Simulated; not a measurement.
# Li4Ni2Sn2Se8, PBE +U: a self-consistent calculation at fixed positions

Program: an electronic-structure code (development build), plane waves with its own PAW datasets. The cell is a known structure type with other elements put in, at an estimated volume. It was generated, and needn't be a real material.

## Input

Lengths are in Å, energies in eV and positions fractional. Keys for the starting density, mixing and convergence are left out.

```yaml
crystal:
  lattice:
    - [6.56442989, 0.0, 0.0]
    - [0.0, 6.87243668, 0.0]
    - [-0.00907745, 0.0, 8.25896718]
  atoms:
    - { symbol: Li, position: [0.05, 0.84, 0.89], spin: 0.6 }
    - { symbol: Li, position: [0.55, 0.16, 0.39], spin: 0.6 }
    - { symbol: Li, position: [0.54, 0.689, 0.114], spin: 0.6 }
    - { symbol: Li, position: [0.04, 0.311, 0.614], spin: 0.6 }
    - { symbol: Ni, position: [0.5253, 0.67983, 0.64247], spin: 2.52 }
    - { symbol: Ni, position: [0.0253, 0.32017, 0.14247], spin: -2.52 }
    - { symbol: Sn, position: [0.02507, 0.82275, 0.38942], spin: 0.6 }
    - { symbol: Sn, position: [0.52507, 0.17725, 0.88942], spin: 0.6 }
    - { symbol: Se, position: [0.64052, 0.34149, 0.65309], spin: 0.6 }
    - { symbol: Se, position: [0.14052, 0.65851, 0.15309], spin: 0.6 }
    - { symbol: Se, position: [0.64566, 0.85216, 0.88273], spin: 0.6 }
    - { symbol: Se, position: [0.14566, 0.14784, 0.38273], spin: 0.6 }
    - { symbol: Se, position: [0.66495, 0.81335, 0.39573], spin: 0.6 }
    - { symbol: Se, position: [0.16495, 0.18665, 0.89573], spin: 0.6 }
    - { symbol: Se, position: [0.15131, 0.6802, 0.62928], spin: 0.6 }
    - { symbol: Se, position: [0.65131, 0.3198, 0.12928], spin: 0.6 }
kpoints:
  mp_grid: { grid: [3, 3, 2], shift: [0.5, 0.0, 0.5] }
magnetization:
  spin_polarized: true
scf:
  occupations: { method: fermi_dirac }
  lower_state_search: "off"
hamiltonian:
  pseudopotentials: { kind: paw }
  xc: pbe
  hubbard:
    projectors: all-electron-ortho-atomic
    sites: [{ species: Ni, l: d, u: 3.31, j: 0.82 }]
basis:
  ecutwfc: 420
```

## Result

- Free energy: -68305.6008 eV per cell, -4269.1000 eV per atom (its zero depends on the PAW datasets)
- Valence electrons: 204
- Spin: collinear

Electrons near each atom are the smooth valence density's integral over a sphere (radii in Å: Li 1.40, Ni 1.38, Sn 1.40, Se 1.40). The spheres may overlap, only waves up to 11 Å⁻¹ are summed, and the values aren't ionic charges. The spin moments are the program's own, from other spheres that don't overlap.

| Atom | Electrons | Spin moment, μB |
|---|---|---|
| Li 1 | 2.78 | 0.00 |
| Li 2 | 2.78 | 0.00 |
| Li 3 | 2.82 | 0.00 |
| Li 4 | 2.82 | 0.00 |
| Ni 5 | 17.29 | 1.46 |
| Ni 6 | 17.29 | -1.46 |
| Sn 7 | 12.67 | 0.00 |
| Sn 8 | 12.67 | 0.00 |
| Se 9 | 15.19 | 0.06 |
| Se 10 | 15.19 | -0.06 |
| Se 11 | 15.25 | 0.03 |
| Se 12 | 15.25 | -0.03 |
| Se 13 | 15.22 | 0.04 |
| Se 14 | 15.22 | -0.04 |
| Se 15 | 15.20 | 0.04 |
| Se 16 | 15.20 | -0.04 |

Long-wave Fourier components of the smooth valence density, as its integral over the cell times exp(-iG·r), in electrons:

| h k l | d, Å | Re | Im |
|---|---|---|---|
| 0 1 0 | 6.872 | -2.19 | 0.00 |
| 0 1 1 | 5.283 | -7.91 | -35.1 |
| 0 1 -1 | 5.283 | 7.91 | -35.1 |
| 1 0 -1 | 5.142 | 6.46 | 38.3 |
| 1 0 1 | 5.136 | -5.32 | -38.4 |
| 1 1 0 | 4.747 | -2.55 | -6.73 |
| 1 -1 0 | 4.747 | 2.55 | 6.73 |
| 0 0 2 | 4.130 | -2.76 | -9.38 |
| 1 1 -1 | 4.117 | -15.9 | -0.49 |
| 1 -1 -1 | 4.117 | -15.9 | -0.49 |
| 1 1 1 | 4.114 | -15.2 | 7.92 |
| 1 -1 1 | 4.114 | -15.2 | 7.92 |
| 0 1 2 | 3.540 | 13.3 | 69.5 |
| 0 1 -2 | 3.540 | 13.3 | -69.5 |

This state isn't known to be the ground state.
